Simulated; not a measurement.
# Bi2Cd2I2Si4, PBE with spin-orbit coupling: a self-consistent calculation at fixed positions

Program: an electronic-structure code (development build), plane waves with its own PAW datasets. The cell is a known structure type with other elements put in, at an estimated volume. It was generated, and needn't be a real material.

## Input

Lengths are in Å, energies in eV and positions fractional. Keys for the starting density, mixing and convergence are left out.

```yaml
crystal:
  lattice:
    - [0.0, 3.977545, 0.0]
    - [6.480116, -1.988773, 0.0]
    - [0.148541, 0.0, -9.670407]
  atoms:
    - { symbol: Bi, position: [0.28679, 0.57358, 0.31286] }
    - { symbol: Bi, position: [0.71321, 0.42642, 0.68714] }
    - { symbol: Cd, position: [0.0, 0.0, 0.5] }
    - { symbol: Cd, position: [0.0, 0.0, 0.0] }
    - { symbol: I, position: [0.36088, 0.72176, 0.9234] }
    - { symbol: I, position: [0.63912, 0.27824, 0.0766] }
    - { symbol: Si, position: [0.92128, 0.84256, 0.25835] }
    - { symbol: Si, position: [0.07872, 0.15744, 0.74165] }
    - { symbol: Si, position: [0.35803, 0.71606, 0.55798] }
    - { symbol: Si, position: [0.64197, 0.28394, 0.44202] }
kpoints:
  mp_grid: { grid: [5, 3, 2], shift: [0.5, 0.0, 0.5] }
magnetization:
  noncollinear: true
  spin_orbit: true
scf:
  occupations: { method: fermi_dirac }
hamiltonian:
  pseudopotentials: { kind: paw_fr }
  xc: pbe
total_charge: 2
basis:
  ecutwfc: 420
```

## Result

- Free energy: -58980.4838 eV per cell, -5898.0484 eV per atom (its zero depends on the PAW datasets)
- Energy extrapolated to zero smearing: -58980.4059 eV per cell
- Valence electrons: 118
- k-points at the start of the run: 15
- Spin: spinor wavefunctions, with every site's spin moment under 0.01 μB

Electrons near each atom are the smooth valence density's integral over a sphere (radii in Å: Bi 1.40, Cd 1.40, I 1.40, Si 1.40). The spheres may overlap, only waves up to 11 Å⁻¹ are summed, and the values aren't ionic charges.

| Atom | Electrons |
|---|---|
| Bi 1 | 12.92 |
| Bi 2 | 12.92 |
| Cd 3 | 18.86 |
| Cd 4 | 18.80 |
| I 5 | 15.00 |
| I 6 | 15.00 |
| Si 7 | 2.98 |
| Si 8 | 2.98 |
| Si 9 | 2.94 |
| Si 10 | 2.94 |

Long-wave Fourier components of the smooth valence density, as its integral over the cell times exp(-iG·r), in electrons:

| h k l | d, Å | Re | Im |
|---|---|---|---|
| 0 0 1 | 9.670 | 10.8 | 0.00 |
| 0 1 0 | 6.479 | 10.1 | 0.00 |
| 0 1 1 | 5.421 | 4.10 | 0.00 |
| 0 1 -1 | 5.345 | 5.16 | 0.00 |
| 0 0 2 | 4.835 | 32.0 | 0.00 |
| 0 1 2 | 3.904 | 14.5 | 0.00 |
| 0 1 -2 | 3.847 | 62.2 | 0.00 |
| 1 0 0 | 3.803 | 11.6 | 0.00 |
| 1 -1 0 | 3.803 | 11.6 | 0.00 |
| 1 0 1 | 3.544 | -16.0 | 0.00 |
| 1 -1 -1 | 3.544 | -16.0 | 0.00 |
| 1 -1 1 | 3.533 | -3.63 | 0.00 |
| 1 0 -1 | 3.533 | -3.64 | 0.00 |
| 0 2 0 | 3.240 | 15.1 | 0.00 |

This state isn't known to be the ground state.
